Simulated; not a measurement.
# Cs2Br6Cd2, a composed functional: a self-consistent calculation at fixed positions

Program: an electronic-structure code (development build), plane waves with its own PAW datasets. The cell is a slab in vacuum. It was generated, and needn't be a real material.

## Input

Lengths are in Å, energies in eV and positions fractional. Keys for the starting density, mixing and convergence are left out.

```yaml
crystal:
  lattice:
    - [7.948994, 0.0, 0.0]
    - [-4.483449, 9.544013, 0.0]
    - [0.0, 0.0, 20.52712447]
  atoms:
    - { symbol: Cs, position: [0.198414, 0.370664, 0.54045174] }
    - { symbol: Cs, position: [0.462948, 0.931807, 0.58591375] }
    - { symbol: Br, position: [0.801573, 0.087837, 0.41408625] }
    - { symbol: Br, position: [0.942054, 0.952855, 0.57715031] }
    - { symbol: Br, position: [0.331027, 0.114914, 0.42457515] }
    - { symbol: Br, position: [0.107803, 0.692792, 0.44859618] }
    - { symbol: Br, position: [0.662136, 0.316784, 0.53249628] }
    - { symbol: Br, position: [0.604265, 0.664522, 0.45664487] }
    - { symbol: Cd, position: [0.924597, 0.864528, 0.44860654] }
    - { symbol: Cd, position: [0.780109, 0.640964, 0.55826126] }
kpoints:
  mp_grid: { grid: [3, 2, 1], shift: [0.0, 0.0, 0.0] }
magnetization:
  spin_polarized: false
scf:
  occupations: { method: fermi_dirac }
  lower_state_search: "off"
hamiltonian:
  pseudopotentials: { kind: paw }
  xc: { exchange: rpw86, correlation: vwn5 }
efield:
  axis: 3
  dipole_correction: true
basis:
  ecutwfc: 420
```

## Result

- Free energy: -45450.3139 eV per cell, -4545.0314 eV per atom (its zero depends on the PAW datasets)
- Energy extrapolated to zero smearing: -45450.2296 eV per cell
- Valence electrons: 100
- k-points at the start of the run: 4
- Spin: not polarised

Electrons near each atom are the smooth valence density's integral over a sphere (radii in Å: Cs 1.40, Br 1.40, Cd 1.40). The spheres may overlap, only waves up to 11 Å⁻¹ are summed, and the values aren't ionic charges.

| Atom | Electrons |
|---|---|
| Cs 1 | 6.64 |
| Cs 2 | 6.64 |
| Br 3 | 5.92 |
| Br 4 | 6.04 |
| Br 5 | 5.90 |
| Br 6 | 6.00 |
| Br 7 | 5.94 |
| Br 8 | 6.12 |
| Cd 9 | 18.57 |
| Cd 10 | 18.57 |

Long-wave Fourier components of the smooth valence density, as its integral over the cell times exp(-iG·r), in electrons:

| h k l | d, Å | Re | Im |
|---|---|---|---|
| 0 0 1 | 20.527 | -91.2 | 1.04 |
| 0 0 2 | 10.264 | 67.7 | -1.55 |
| 0 1 0 | 9.544 | 10.7 | 26.2 |
| 0 1 1 | 8.654 | -9.07 | -31.5 |
| 0 1 -1 | 8.654 | -7.10 | -17.3 |
| 1 -1 0 | 7.472 | 28.1 | -19.0 |
| 1 0 0 | 7.195 | 16.6 | 25.9 |
| 1 -1 1 | 7.021 | -25.0 | 16.6 |
| 1 -1 -1 | 7.021 | -28.1 | 19.3 |
| 0 1 2 | 6.989 | 2.15 | 32.6 |
| 0 1 -2 | 6.989 | 1.02 | 6.13 |
| 0 0 3 | 6.842 | -36.9 | 1.27 |
| 1 0 1 | 6.790 | -18.9 | -28.5 |
| 1 0 -1 | 6.790 | -12.5 | -19.4 |

This state isn't known to be the ground state.
